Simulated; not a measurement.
# Cd2Cl2O2H2, r2SCAN: a self-consistent calculation at fixed positions

Program: an electronic-structure code (development build), plane waves with its own PAW datasets. The cell is strained, with displaced atoms. It was generated, and needn't be a real material.

## Input

Lengths are in Å, energies in eV and positions fractional. Keys for the starting density, mixing and convergence are left out.

```yaml
crystal:
  lattice:
    - [1.779126, 3.087079, -0.003726]
    - [-1.772579, 3.083299, -0.002978]
    - [-0.002098, -0.010861, 9.967652]
  atoms:
    - { symbol: Cd, position: [0.346499, 0.333725, 0.999263] }
    - { symbol: Cd, position: [0.659083, 0.667526, 0.501496] }
    - { symbol: Cl, position: [0.345366, 0.319508, 0.331755] }
    - { symbol: Cl, position: [0.66502, 0.675128, 0.838217] }
    - { symbol: O, position: [0.986448, 0.014942, 0.098529] }
    - { symbol: O, position: [0.999314, 0.999382, 0.597965] }
    - { symbol: H, position: [0.013405, 0.989596, 0.002546] }
    - { symbol: H, position: [0.013957, 0.99817, 0.500121] }
kpoints:
  mp_grid: { grid: [6, 6, 2], shift: [0.5, 0.0, 0.5] }
magnetization:
  spin_polarized: false
scf:
  occupations: { method: methfessel_paxton, width: 0.0177 }
  lower_state_search: "off"
hamiltonian:
  pseudopotentials: { kind: paw }
  xc: r2scan
basis:
  ecutwfc: 500
```

## Result

- Free energy: -19874.0941 eV per cell, -2484.2618 eV per atom (its zero depends on the PAW datasets)
- Energy extrapolated to zero smearing: -19874.0941 eV per cell
- Valence electrons: 68
- k-points at the start of the run: 36
- Spin: not polarised

Electrons near each atom are the smooth valence density's integral over a sphere (radii in Å: Cd 1.40, Cl 1.28, O 0.95, H 0.66). The spheres may overlap, only waves up to 11 Å⁻¹ are summed, and the values aren't ionic charges.

| Atom | Electrons |
|---|---|
| Cd 1 | 18.79 |
| Cd 2 | 18.76 |
| Cl 3 | 6.25 |
| Cl 4 | 6.27 |
| O 5 | 5.83 |
| O 6 | 5.82 |
| H 7 | 1.15 |
| H 8 | 1.11 |

Long-wave Fourier components of the smooth valence density, as its integral over the cell times exp(-iG·r), in electrons:

| h k l | d, Å | Re | Im |
|---|---|---|---|
| 0 0 1 | 9.968 | 0.22 | 0.09 |
| 0 0 2 | 4.984 | 33.6 | -0.94 |
| 0 0 3 | 3.322 | -0.01 | 1.07 |
| 1 1 0 | 3.085 | -5.71 | 0.26 |
| 1 0 0 | 3.081 | -8.87 | 0.71 |
| 0 1 0 | 3.075 | -6.60 | -0.36 |
| 1 1 -1 | 2.949 | -4.60 | 20.9 |
| 1 1 1 | 2.945 | 5.38 | 20.6 |
| 1 0 -1 | 2.945 | 4.40 | -18.9 |
| 1 0 1 | 2.942 | -5.12 | -18.7 |
| 0 1 -1 | 2.939 | 5.31 | -20.0 |
| 0 1 1 | 2.938 | -5.74 | -20.3 |
| 1 1 -2 | 2.626 | -5.53 | 10.3 |
| 1 0 -2 | 2.622 | -8.93 | 10.8 |

This state isn't known to be the ground state.
